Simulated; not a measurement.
# TmInIr4, PBE: a self-consistent calculation at fixed positions

Program: an electronic-structure code (development build), plane waves with its own PAW datasets. The cell is a known structure type with other elements put in, at an estimated volume. It was generated, and needn't be a real material.

## Input

Lengths are in Å, energies in eV and positions fractional. Keys for the starting density, mixing and convergence are left out.

```yaml
crystal:
  lattice:
    - [0.0, 3.661548, 3.661548]
    - [3.661548, 0.0, 3.661548]
    - [3.661548, 3.661548, 0.0]
  atoms:
    - { symbol: Tm, position: [0.75, 0.75, 0.75] }
    - { symbol: In, position: [0.0, 0.0, 0.0] }
    - { symbol: Ir, position: [0.37437, 0.37437, 0.37437] }
    - { symbol: Ir, position: [0.87689, 0.37437, 0.37437] }
    - { symbol: Ir, position: [0.37437, 0.37437, 0.87689] }
    - { symbol: Ir, position: [0.37437, 0.87689, 0.37437] }
kpoints:
  mp_grid: { grid: [4, 4, 4], shift: [0.0, 0.0, 0.0] }
magnetization:
  spin_polarized: false
scf:
  occupations: { method: fermi_dirac, width: 0.0103 }
  lower_state_search: "off"
hamiltonian:
  pseudopotentials: { kind: paw }
  xc: pbe
basis:
  ecutwfc: 420
```

## Result

- Free energy: -66251.5950 eV per cell, -11041.9325 eV per atom (its zero depends on the PAW datasets)
- Energy extrapolated to zero smearing: -66251.5896 eV per cell
- Valence electrons: 104
- k-points at the start of the run: 8
- Spin: not polarised

Electrons near each atom are the smooth valence density's integral over a sphere (radii in Å: Tm 1.40, In 1.40, Ir 1.40). The spheres may overlap, only waves up to 11 Å⁻¹ are summed, and the values aren't ionic charges.

| Atom | Electrons |
|---|---|
| Tm 1 | 21.11 |
| In 2 | 11.49 |
| Ir 3 | 16.33 |
| Ir 4 | 16.33 |
| Ir 5 | 16.33 |
| Ir 6 | 16.33 |

Long-wave Fourier components of the smooth valence density, as its integral over the cell times exp(-iG·r), in electrons:

| h k l | d, Å | Re | Im |
|---|---|---|---|
| 0 1 0 | 4.228 | -8.35 | 0.25 |
| 1 0 0 | 4.228 | -8.35 | 0.25 |
| 0 0 1 | 4.228 | -8.35 | 0.25 |
| 1 1 1 | 4.228 | -8.35 | -0.25 |
| 0 1 1 | 3.662 | -9.10 | 0.00 |
| 1 0 1 | 3.662 | -9.10 | 0.00 |
| 1 1 0 | 3.662 | -9.10 | 0.00 |
| 1 -1 0 | 2.589 | 20.7 | 0.00 |
| 0 1 -1 | 2.589 | 20.7 | 0.00 |
| 1 0 -1 | 2.589 | 20.7 | 0.00 |
| 1 2 1 | 2.589 | 20.7 | 0.00 |
| 2 1 1 | 2.589 | 20.7 | 0.00 |
| 1 1 2 | 2.589 | 20.7 | 0.00 |
| 0 2 1 | 2.208 | 15.0 | -22.2 |

This state isn't known to be the ground state.
